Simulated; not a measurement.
# SH2, a composed functional: a self-consistent calculation at fixed positions

Program: an electronic-structure code (development build), plane waves with its own PAW datasets. The system is an isolated atom, molecule or cluster in a periodic box.

## Input

Lengths are in Å, energies in eV and positions fractional. Keys for the starting density, mixing and convergence are left out.

```yaml
crystal:
  lattice:
    - [9.370792, 0.0, 0.0]
    - [0.0, 8.583525, 0.0]
    - [0.0, 0.0, 8.038524]
  atoms:
    - { symbol: S, position: [0.529274494, 0.560644002, 0.46914377] }
    - { symbol: H, position: [0.59755554, 0.439355998, 0.53085623] }
    - { symbol: H, position: [0.40244446, 0.504669334, 0.477091383] }
kpoints:
  mp_grid: { grid: [1, 1, 1], shift: [0.0, 0.0, 0.0] }
magnetization:
  spin_polarized: false
scf:
  occupations: { method: fixed }
  lower_state_search: "off"
hamiltonian:
  pseudopotentials: { kind: paw }
  xc: { exchange: r2scan, correlation: pbesol }
basis:
  ecutwfc: 500
```

## Result

- Free energy: -941.1175 eV per cell, -313.7058 eV per atom (its zero depends on the PAW datasets)
- Valence electrons: 8
- k-points at the start of the run: 1
- Spin: not polarised

Electrons near each atom are the smooth valence density's integral over a sphere (radii in Å: S 1.32, H 0.66). The spheres may overlap, only waves up to 11 Å⁻¹ are summed, and the values aren't ionic charges.

| Atom | Electrons |
|---|---|
| S 1 | 5.74 |
| H 2 | 0.79 |
| H 3 | 0.82 |

Long-wave Fourier components of the smooth valence density, as its integral over the cell times exp(-iG·r), in electrons:

| h k l | d, Å | Re | Im |
|---|---|---|---|
| 1 0 0 | 9.371 | -7.05 | 1.05 |
| 0 1 0 | 8.584 | -6.83 | 1.81 |
| 0 0 1 | 8.039 | -6.98 | -1.01 |
| 1 1 0 | 6.330 | 5.82 | -2.50 |
| 1 -1 0 | 6.330 | 6.19 | 0.82 |
| 1 0 1 | 6.101 | 6.21 | 0.02 |
| 1 0 -1 | 6.101 | 6.09 | -1.81 |
| 0 1 1 | 5.867 | 6.32 | -0.67 |
| 0 1 -1 | 5.867 | 5.63 | -2.41 |
| 1 1 1 | 4.973 | -5.45 | 1.43 |
| 1 1 -1 | 4.973 | -4.76 | 2.83 |
| 1 -1 1 | 4.973 | -5.13 | -1.59 |
| 1 -1 -1 | 4.973 | -5.66 | 0.17 |
| 2 0 0 | 4.685 | 4.74 | -1.61 |

This state isn't known to be the ground state.
